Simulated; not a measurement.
# Rb2O6Cl6, PBE: a self-consistent calculation at fixed positions

Program: an electronic-structure code (development build), plane waves with its own PAW datasets. The cell is a known structure type with other elements put in, then strained and with its atoms displaced. It was generated, and needn't be a real material.

## Input

Lengths are in Å, energies in eV and positions fractional. Keys for the starting density, mixing and convergence are left out.

```yaml
crystal:
  lattice:
    - [7.334365, 4.636869, -0.247294]
    - [7.56627, -4.984477, -0.054249]
    - [0.629897, 0.073677, -4.432946]
  atoms:
    - { symbol: Rb, position: [0.659576, 0.665283, 0.913655] }
    - { symbol: Rb, position: [0.332575, 0.343857, 0.077851] }
    - { symbol: O, position: [0.322739, 0.678805, 0.502715] }
    - { symbol: O, position: [0.67397, 0.331711, 0.509652] }
    - { symbol: O, position: [0.316459, 0.011601, 0.739263] }
    - { symbol: O, position: [0.000686, 0.665606, 0.254652] }
    - { symbol: O, position: [0.674222, 0.990586, 0.255592] }
    - { symbol: O, position: [0.001142, 0.32981, 0.747201] }
    - { symbol: Cl, position: [0.179496, 0.818735, 0.510278] }
    - { symbol: Cl, position: [0.822351, 0.176091, 0.501655] }
    - { symbol: Cl, position: [0.180478, 0.000237, 0.624294] }
    - { symbol: Cl, position: [0.997502, 0.828991, 0.371379] }
    - { symbol: Cl, position: [0.821444, 0.000638, 0.370223] }
    - { symbol: Cl, position: [0.011309, 0.166544, 0.610731] }
kpoints:
  mp_grid: { grid: [3, 3, 4], shift: [0.5, 0.5, 0.0] }
magnetization:
  spin_polarized: false
scf:
  occupations: { method: fermi_dirac }
  lower_state_search: "off"
hamiltonian:
  pseudopotentials: { kind: paw }
  xc: pbe
basis:
  ecutwfc: 420
```

## Result

- Free energy: -16370.6232 eV per cell, -1169.3302 eV per atom (its zero depends on the PAW datasets)
- Energy extrapolated to zero smearing: -16370.5126 eV per cell
- Valence electrons: 96
- k-points at the start of the run: 19
- Spin: not polarised

Electrons near each atom are the smooth valence density's integral over a sphere (radii in Å: Rb 1.40, O 0.95, Cl 1.28). The spheres may overlap, only waves up to 11 Å⁻¹ are summed, and the values aren't ionic charges.

| Atom | Electrons |
|---|---|
| Rb 1 | 7.41 |
| Rb 2 | 7.41 |
| O 3 | 6.10 |
| O 4 | 5.89 |
| O 5 | 6.01 |
| O 6 | 5.67 |
| O 7 | 5.85 |
| O 8 | 5.65 |
| Cl 9 | 9.14 |
| Cl 10 | 8.64 |
| Cl 11 | 9.33 |
| Cl 12 | 8.36 |
| Cl 13 | 8.81 |
| Cl 14 | 8.48 |

Long-wave Fourier components of the smooth valence density, as its integral over the cell times exp(-iG·r), in electrons:

| h k l | d, Å | Re | Im |
|---|---|---|---|
| 0 1 0 | 8.244 | 16.3 | 0.35 |
| 1 0 0 | 7.853 | 16.7 | -0.79 |
| 1 1 0 | 7.347 | 16.2 | -0.37 |
| 1 -1 0 | 4.804 | 0.29 | 0.22 |
| 1 2 0 | 4.460 | -1.25 | -0.24 |
| 0 0 1 | 4.417 | -24.9 | 0.49 |
| 2 1 0 | 4.273 | -2.05 | -0.08 |
| 0 2 0 | 4.122 | -6.78 | 0.06 |
| 1 1 1 | 4.089 | 4.99 | 1.41 |
| 1 0 1 | 4.064 | -3.26 | -0.21 |
| 0 1 1 | 3.987 | -4.15 | -0.14 |
| 2 0 0 | 3.926 | -9.11 | -1.33 |
| 0 1 -1 | 3.806 | -24.1 | 0.21 |
| 2 2 0 | 3.674 | -8.11 | -0.32 |

This state isn't known to be the ground state.
